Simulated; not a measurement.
# Cu2La2Si2, r2SCAN with spin-orbit coupling: a self-consistent calculation at fixed positions

Program: an electronic-structure code (development build), plane waves with its own PAW datasets. The cell is a known structure type with other elements put in, then strained and with its atoms displaced. It was generated, and needn't be a real material.

## Input

Lengths are in Å, energies in eV and positions fractional. Keys for the starting density, mixing and convergence are left out.

```yaml
crystal:
  lattice:
    - [4.215785, -0.098376, -0.079115]
    - [-2.193088, 3.710746, -0.068152]
    - [-0.142089, -0.223372, 7.525558]
  atoms:
    - { symbol: Cu, position: [0.321407, 0.663147, 0.254725], spin: 1, spin_axis: [-0.01887, -0.02966, 0.99938] }
    - { symbol: Cu, position: [0.65403, 0.343788, 0.752256], spin: 1, spin_axis: [-0.01887, -0.02966, 0.99938] }
    - { symbol: La, position: [0.00973, 0.000223, 0.99759] }
    - { symbol: La, position: [0.998792, 0.984583, 0.499983] }
    - { symbol: Si, position: [0.343852, 0.696223, 0.750072] }
    - { symbol: Si, position: [0.676933, 0.33602, 0.251864] }
kpoints:
  mp_grid: { grid: [5, 5, 3], shift: [0.5, 0.5, 0.0] }
magnetization:
  noncollinear: true
  spin_orbit: true
scf:
  occupations: { method: fermi_dirac }
hamiltonian:
  pseudopotentials: { kind: paw_fr }
  xc: r2scan
basis:
  ecutwfc: 500
```

## Result

- Free energy: -27041.3901 eV per cell, -4506.8984 eV per atom (its zero depends on the PAW datasets)
- Energy extrapolated to zero smearing: -27041.3632 eV per cell
- Valence electrons: 68
- k-points at the start of the run: 75
- Spin: spinor wavefunctions, with every site's spin moment under 0.01 μB

Electrons near each atom are the smooth valence density's integral over a sphere (radii in Å: Cu 1.40, La 1.40, Si 1.40). The spheres may overlap, only waves up to 11 Å⁻¹ are summed, and the values aren't ionic charges.

| Atom | Electrons |
|---|---|
| Cu 1 | 18.80 |
| Cu 2 | 18.80 |
| La 3 | 8.31 |
| La 4 | 8.31 |
| Si 5 | 3.58 |
| Si 6 | 3.59 |

Long-wave Fourier components of the smooth valence density, as the integral over the cell of the density times exp(-iG·r), in electrons:

| h k l | d, Å | Re | Im |
|---|---|---|---|
| 0 0 1 | 7.511 | -0.32 | 0.14 |
| 0 0 2 | 3.756 | -24.4 | 1.62 |
| 1 -1 0 | 3.726 | -5.73 | -2.36 |
| 0 1 0 | 3.654 | -7.80 | 1.06 |
| 1 0 0 | 3.574 | -7.00 | -1.38 |
| 0 1 -1 | 3.366 | -22.8 | -0.83 |
| 1 -1 -1 | 3.344 | -24.3 | -3.09 |
| 1 -1 1 | 3.332 | 24.7 | 2.24 |
| 1 0 -1 | 3.309 | 23.7 | 2.39 |
| 0 1 1 | 3.210 | 23.0 | -1.21 |
| 1 0 1 | 3.151 | -23.4 | -1.82 |
| 0 1 -2 | 2.702 | 22.4 | 0.48 |
| 1 0 -2 | 2.675 | 20.5 | 1.32 |
| 1 -1 -2 | 2.651 | 19.9 | 1.35 |

This state isn't known to be the ground state.
